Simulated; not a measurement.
# Se8La4Cu4, PBE: a self-consistent calculation at fixed positions

Program: an electronic-structure code (development build), plane waves with its own PAW datasets. The cell is strained, with displaced atoms. It was generated, and needn't be a real material.

## Input

Lengths are in Å, energies in eV and positions fractional. Keys for the starting density, mixing and convergence are left out.

```yaml
crystal:
  lattice:
    - [6.651574, -0.003714, 0.119351]
    - [-0.004132, 7.552986, -0.220799]
    - [-0.80181, -0.207487, 6.984926]
  atoms:
    - { symbol: Se, position: [0.59553, 0.287321, 0.020274] }
    - { symbol: Se, position: [0.420472, 0.781453, 0.498899] }
    - { symbol: Se, position: [0.416207, 0.729443, 0.000859] }
    - { symbol: Se, position: [0.607377, 0.232316, 0.519782] }
    - { symbol: La, position: [0.333441, 0.032558, 0.219322] }
    - { symbol: La, position: [0.681056, 0.584093, 0.265951] }
    - { symbol: La, position: [0.667942, 0.967257, 0.793468] }
    - { symbol: La, position: [0.301439, 0.418541, 0.710052] }
    - { symbol: Se, position: [0.080432, 0.364283, 0.258229] }
    - { symbol: Se, position: [0.906545, 0.863975, 0.218761] }
    - { symbol: Se, position: [0.924516, 0.600581, 0.718838] }
    - { symbol: Se, position: [0.119543, 0.097311, 0.766305] }
    - { symbol: Cu, position: [0.085337, 0.637259, 0.065126] }
    - { symbol: Cu, position: [0.948329, 0.184241, 0.43521] }
    - { symbol: Cu, position: [0.944469, 0.354298, 0.969646] }
    - { symbol: Cu, position: [0.059055, 0.860368, 0.536359] }
kpoints:
  mp_grid: { grid: [3, 3, 3], shift: [0.0, 0.5, 0.0] }
magnetization:
  spin_polarized: false
scf:
  occupations: { method: fermi_dirac }
  lower_state_search: "off"
hamiltonian:
  pseudopotentials: { kind: paw }
  xc: pbe
basis:
  ecutwfc: 420
```

## Result

- Free energy: -95271.9759 eV per cell, -5954.4985 eV per atom (its zero depends on the PAW datasets)
- Energy extrapolated to zero smearing: -95271.9746 eV per cell
- Valence electrons: 248
- k-points at the start of the run: 14
- Spin: not polarised

Electrons near each atom are the smooth valence density's integral over a sphere (radii in Å: Se 1.40, La 1.40, Cu 1.40). The spheres may overlap, only waves up to 11 Å⁻¹ are summed, and the values aren't ionic charges.

| Atom | Electrons |
|---|---|
| Se 1 | 15.28 |
| Se 2 | 15.26 |
| Se 3 | 15.32 |
| Se 4 | 15.22 |
| La 5 | 8.26 |
| La 6 | 8.39 |
| La 7 | 8.22 |
| La 8 | 8.25 |
| Se 9 | 15.52 |
| Se 10 | 15.27 |
| Se 11 | 15.12 |
| Se 12 | 15.20 |
| Cu 13 | 18.74 |
| Cu 14 | 18.79 |
| Cu 15 | 18.87 |
| Cu 16 | 18.67 |

Long-wave Fourier components of the smooth valence density, as the integral over the cell of the density times exp(-iG·r), in electrons:

| h k l | d, Å | Re | Im |
|---|---|---|---|
| 0 1 0 | 7.543 | -2.66 | -2.77 |
| 0 0 1 | 6.989 | 1.82 | -7.47 |
| 1 0 0 | 6.622 | 50.3 | -3.32 |
| 0 1 -1 | 5.284 | -38.6 | -1.82 |
| 1 0 -1 | 5.056 | -5.89 | 4.45 |
| 1 -1 0 | 4.994 | -27.9 | 1.41 |
| 0 1 1 | 4.983 | -32.8 | 4.68 |
| 1 1 0 | 4.958 | 14.8 | -9.41 |
| 1 0 1 | 4.591 | 1.71 | -6.80 |
| 1 1 -1 | 4.274 | -22.4 | 4.44 |
| 1 -1 -1 | 4.130 | -33.2 | 2.89 |
| 1 -1 1 | 4.000 | -13.7 | 4.20 |
| 1 1 1 | 3.848 | -20.8 | 2.09 |
| 0 2 0 | 3.772 | -46.7 | 9.04 |

This state isn't known to be the ground state.
